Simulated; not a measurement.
# Rb2ScF6Na, r2SCAN: a self-consistent calculation at fixed positions

Program: an electronic-structure code (development build), plane waves with its own PAW datasets. The cell is a slab in vacuum. It was generated, and needn't be a real material.

## Input

Lengths are in Å, energies in eV and positions fractional. Keys for the starting density, mixing and convergence are left out.

```yaml
crystal:
  lattice:
    - [8.498829, 0.0, 0.0]
    - [-0.279386, 6.285709, 0.0]
    - [0.0, 0.0, 10.597479]
  atoms:
    - { symbol: Rb, position: [0.372323, 0.621958, 0.067747] }
    - { symbol: Rb, position: [0.873625, 0.613903, 0.065352] }
    - { symbol: Sc, position: [0.104446, 0.1184, 0.064567] }
    - { symbol: F, position: [0.617529, 0.844186, 0.22545] }
    - { symbol: F, position: [0.112382, 0.34278, 0.205236] }
    - { symbol: F, position: [0.114065, 0.869555, 0.201327] }
    - { symbol: F, position: [0.618468, 0.37576, 0.225549] }
    - { symbol: F, position: [0.349642, 0.112201, 0.068956] }
    - { symbol: F, position: [0.874318, 0.106726, 0.070518] }
    - { symbol: Na, position: [0.622083, 0.121128, 0.071455] }
kpoints:
  mp_grid: { grid: [2, 3, 1], shift: [0.0, 0.0, 0.0] }
magnetization:
  spin_polarized: false
scf:
  occupations: { method: fermi_dirac, width: 0.0373 }
  lower_state_search: "off"
hamiltonian:
  pseudopotentials: { kind: paw }
  xc: r2scan
basis:
  ecutwfc: 500
```

## Result

- Free energy: -15051.9986 eV per cell, -1505.1999 eV per atom (its zero depends on the PAW datasets)
- Energy extrapolated to zero smearing: -15051.9886 eV per cell
- Valence electrons: 80
- k-points at the start of the run: 4
- Spin: not polarised

Electrons near each atom are the smooth valence density's integral over a sphere (radii in Å: Rb 1.40, Sc 1.40, F 0.96, Na 1.40). The spheres may overlap, only waves up to 11 Å⁻¹ are summed, and the values aren't ionic charges.

| Atom | Electrons |
|---|---|
| Rb 1 | 7.43 |
| Rb 2 | 7.43 |
| Sc 3 | 9.68 |
| F 4 | 6.63 |
| F 5 | 6.65 |
| F 6 | 6.65 |
| F 7 | 6.63 |
| F 8 | 6.70 |
| F 9 | 6.73 |
| Na 10 | 8.35 |

Long-wave Fourier components of the smooth valence density, as its integral over the cell times exp(-iG·r), in electrons:

| h k l | d, Å | Re | Im |
|---|---|---|---|
| 0 0 1 | 10.598 | 50.2 | -48.4 |
| 1 0 0 | 8.490 | 2.38 | -0.25 |
| 1 0 1 | 6.626 | 4.26 | -2.22 |
| 1 0 -1 | 6.626 | 2.82 | -1.52 |
| 0 1 0 | 6.286 | 12.3 | -10.5 |
| 0 1 1 | 5.406 | 6.95 | -14.7 |
| 0 1 -1 | 5.406 | 15.9 | -4.36 |
| 0 0 2 | 5.299 | 4.07 | -44.1 |
| 1 -1 0 | 5.163 | 3.76 | 0.59 |
| 1 1 0 | 4.948 | 1.63 | -3.96 |
| 1 -1 1 | 4.641 | 2.08 | -2.10 |
| 1 -1 -1 | 4.641 | 1.40 | 2.92 |
| 1 0 2 | 4.495 | 0.59 | -5.41 |
| 1 0 -2 | 4.495 | 4.60 | 1.45 |

This state isn't known to be the ground state.
